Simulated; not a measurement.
# S4Cr4Sb2, r2SCAN +U: a self-consistent calculation at fixed positions

Program: an electronic-structure code (development build), plane waves with its own PAW datasets. The cell is a known structure type with other elements put in, at an estimated volume. It was generated, and needn't be a real material.

## Input

Lengths are in Å, energies in eV and positions fractional. Keys for the starting density, mixing and convergence are left out.

```yaml
crystal:
  lattice:
    - [6.332971, 0.0, 0.0]
    - [0.0, 3.096152, 0.0]
    - [-2.423549, 0.0, 8.772923]
  atoms:
    - { symbol: S, position: [0.2783, 0.25, 0.9891] }
    - { symbol: S, position: [0.7217, 0.75, 0.0109] }
    - { symbol: Cr, position: [0.6645, 0.25, 0.4802], spin: 3.0 }
    - { symbol: Cr, position: [0.3355, 0.75, 0.5198], spin: 3.0 }
    - { symbol: Sb, position: [0.9971, 0.25, 0.3378] }
    - { symbol: Sb, position: [0.0029, 0.75, 0.6622] }
    - { symbol: S, position: [0.526, 0.25, 0.6933] }
    - { symbol: S, position: [0.474, 0.75, 0.3067] }
    - { symbol: Cr, position: [0.8943, 0.25, 0.8857], spin: 3.0 }
    - { symbol: Cr, position: [0.1057, 0.75, 0.1143], spin: 3.0 }
kpoints:
  mp_grid: { grid: [3, 6, 2], shift: [0.5, 0.5, 0.0] }
magnetization:
  spin_polarized: true
scf:
  occupations: { method: fermi_dirac }
  lower_state_search: full
hamiltonian:
  pseudopotentials: { kind: paw }
  xc: r2scan
  hubbard:
    projectors: all-electron-ortho-atomic
    sites: [{ species: Cr, l: d, u_eff: 4.1 }]
    double_counting: amf
basis:
  ecutwfc: 500
```

## Result

- Free energy: -30161.5565 eV per cell, -3016.1556 eV per atom (its zero depends on the PAW datasets)
- Energy extrapolated to zero smearing: -30161.5227 eV per cell
- Valence electrons: 110
- k-points at the start of the run: 18 (the crystal's symmetry wasn't imposed)
- Spin: collinear
- Total spin moment of the cell: about 0.0 μB

Electrons near each atom are the smooth valence density's integral over a sphere (radii in Å: S 1.32, Cr 1.40, Sb 1.40). The spheres may overlap, only waves up to 11 Å⁻¹ are summed, and the values aren't ionic charges. The spin moments are the program's own, from other spheres that don't overlap.

| Atom | Electrons | Spin moment, μB |
|---|---|---|
| S 1 | 5.41 | -0.14 |
| S 2 | 5.41 | 0.14 |
| Cr 3 | 13.62 | -0.46 |
| Cr 4 | 13.62 | 0.46 |
| Sb 5 | 13.25 | -0.01 |
| Sb 6 | 13.25 | 0.01 |
| S 7 | 5.56 | -0.08 |
| S 8 | 5.56 | 0.08 |
| Cr 9 | 13.53 | -0.60 |
| Cr 10 | 13.53 | 0.60 |

Long-wave Fourier components of the smooth valence density, as its integral over the cell times exp(-iG·r), in electrons:

| h k l | d, Å | Re | Im |
|---|---|---|---|
| 0 0 1 | 8.773 | -13.8 | 0.00 |
| 1 0 0 | 6.104 | 21.1 | 0.00 |
| 1 0 -1 | 5.785 | 23.2 | 0.00 |
| 1 0 1 | 4.482 | 7.43 | 0.00 |
| 0 0 2 | 4.386 | 16.8 | 0.00 |
| 1 0 -2 | 4.120 | 2.60 | 0.00 |
| 1 0 2 | 3.183 | -27.4 | 0.00 |
| 2 0 -1 | 3.155 | 8.07 | 0.00 |
| 2 0 0 | 3.052 | 13.6 | 0.00 |
| 1 0 -3 | 2.962 | 15.3 | 0.00 |
| 0 0 3 | 2.924 | -0.57 | 0.00 |
| 0 1 1 | 2.920 | -0.03 | 0.00 |
| 0 1 -1 | 2.920 | 0.03 | 0.00 |
| 2 0 -2 | 2.892 | -8.29 | 0.00 |

This state isn't known to be the ground state.
